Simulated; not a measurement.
# RbS, r2SCAN: a self-consistent calculation at fixed positions

Program: an electronic-structure code (development build), plane waves with its own PAW datasets. The cell is a known structure type with other elements put in, then strained and with its atoms displaced. It was generated, and needn't be a real material.

## Input

Lengths are in Å, energies in eV and positions fractional. Keys for the starting density, mixing and convergence are left out.

```yaml
crystal:
  lattice:
    - [-0.002274, 3.293965, 3.285913]
    - [3.222536, 0.026001, 3.257638]
    - [3.284398, 3.327551, -0.035861]
  atoms:
    - { symbol: Rb, position: [0.946591, 0.008111, 0.045713] }
    - { symbol: S, position: [0.193402, 0.270522, 0.301844] }
kpoints:
  mp_grid: { grid: [5, 5, 5], shift: [0.0, 0.0, 0.5] }
magnetization:
  spin_polarized: false
scf:
  occupations: { method: gaussian, width: 0.011 }
  lower_state_search: "off"
hamiltonian:
  pseudopotentials: { kind: paw }
  xc: r2scan
basis:
  ecutwfc: 500
```

## Result

- Free energy: -4183.5002 eV per cell, -2091.7501 eV per atom (its zero depends on the PAW datasets)
- Energy extrapolated to zero smearing: -4183.4999 eV per cell
- Valence electrons: 15
- k-points at the start of the run: 63
- Spin: not polarised

Electrons near each atom are the smooth valence density's integral over a sphere (radii in Å: Rb 1.40, S 1.32). The spheres may overlap, only waves up to 11 Å⁻¹ are summed, and the values aren't ionic charges.

| Atom | Electrons |
|---|---|
| Rb 1 | 7.57 |
| S 2 | 5.17 |

Long-wave Fourier components of the smooth valence density, as the integral over the cell of the density times exp(-iG·r), in electrons:

| h k l | d, Å | Re | Im |
|---|---|---|---|
| 0 0 1 | 3.839 | 3.98 | -5.09 |
| 1 0 0 | 3.787 | 6.33 | -1.71 |
| 1 1 1 | 3.783 | 5.70 | 3.65 |
| 0 1 0 | 3.743 | 4.80 | -3.91 |
| 1 0 1 | 3.297 | 1.64 | 0.14 |
| 1 1 0 | 3.289 | 1.53 | 0.63 |
| 0 1 1 | 3.254 | 1.69 | -0.23 |
| 1 1 2 | 2.337 | 3.92 | -1.36 |
| 1 0 -1 | 2.336 | 3.34 | 2.49 |
| 0 1 -1 | 2.331 | 4.08 | 0.91 |
| 2 1 1 | 2.326 | 3.92 | 1.25 |
| 1 -1 0 | 2.295 | 3.65 | 1.63 |
| 1 2 1 | 2.291 | 3.94 | -0.45 |
| 1 0 2 | 2.000 | 2.02 | 0.30 |

This state isn't known to be the ground state.
